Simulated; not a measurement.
# Al2Rb2O4, PBE: a self-consistent calculation at fixed positions

Program: an electronic-structure code (development build), plane waves with its own PAW datasets. The cell is a known structure type with other elements put in, at an estimated volume. It was generated, and needn't be a real material.

## Input

Lengths are in Å, energies in eV and positions fractional. Keys for the starting density, mixing and convergence are left out.

```yaml
crystal:
  lattice:
    - [0.0, 4.005099, 4.005099]
    - [4.005099, 0.0, 4.005099]
    - [4.005099, 4.005099, 0.0]
  atoms:
    - { symbol: Al, position: [0.125, 0.125, 0.125] }
    - { symbol: Al, position: [0.875, 0.875, 0.875] }
    - { symbol: Rb, position: [0.375, 0.375, 0.375] }
    - { symbol: Rb, position: [0.625, 0.625, 0.625] }
    - { symbol: O, position: [0.0, 0.0, 0.0] }
    - { symbol: O, position: [0.5, 0.0, 0.0] }
    - { symbol: O, position: [0.0, 0.0, 0.5] }
    - { symbol: O, position: [0.0, 0.5, 0.0] }
kpoints:
  mp_grid: { grid: [4, 4, 4], shift: [0.0, 0.0, 0.0] }
magnetization:
  spin_polarized: false
scf:
  occupations: { method: fermi_dirac, width: 0.0159 }
  lower_state_search: "off"
hamiltonian:
  pseudopotentials: { kind: paw }
  xc: pbe
total_charge: 1
basis:
  ecutwfc: 420
```

## Result

- Free energy: -9894.2051 eV per cell, -1236.7756 eV per atom (its zero depends on the PAW datasets)
- Energy extrapolated to zero smearing: -9894.2009 eV per cell
- Valence electrons: 47
- k-points at the start of the run: 8
- Spin: not polarised

Electrons near each atom are the smooth valence density's integral over a sphere (radii in Å: Al 1.40, Rb 1.40, O 0.95). The spheres may overlap, only waves up to 11 Å⁻¹ are summed, and the values aren't ionic charges.

| Atom | Electrons |
|---|---|
| Al 1 | 4.71 |
| Al 2 | 4.71 |
| Rb 3 | 7.44 |
| Rb 4 | 7.44 |
| O 5 | 5.75 |
| O 6 | 5.75 |
| O 7 | 5.75 |
| O 8 | 5.75 |

Long-wave Fourier components of the smooth valence density, as its integral over the cell times exp(-iG·r), in electrons:

| h k l | d, Å | Re | Im |
|---|---|---|---|
| 0 0 1 | 4.625 | 4.08 | 0.00 |
| 0 1 0 | 4.625 | 4.08 | 0.00 |
| 1 0 0 | 4.625 | 4.08 | 0.00 |
| 1 1 1 | 4.625 | -4.08 | 0.00 |
| 0 1 -1 | 2.832 | 8.34 | 0.00 |
| 1 0 -1 | 2.832 | 8.34 | 0.00 |
| 1 1 2 | 2.832 | -8.34 | 0.00 |
| 1 2 1 | 2.832 | -8.34 | 0.00 |
| 1 -1 0 | 2.832 | 8.34 | 0.00 |
| 2 1 1 | 2.832 | -8.34 | 0.00 |
| 0 1 2 | 2.415 | 11.6 | 0.00 |
| 0 2 1 | 2.415 | 11.6 | 0.00 |
| 1 0 2 | 2.415 | 11.6 | 0.00 |
| 1 2 2 | 2.415 | 11.6 | 0.00 |

This state isn't known to be the ground state.
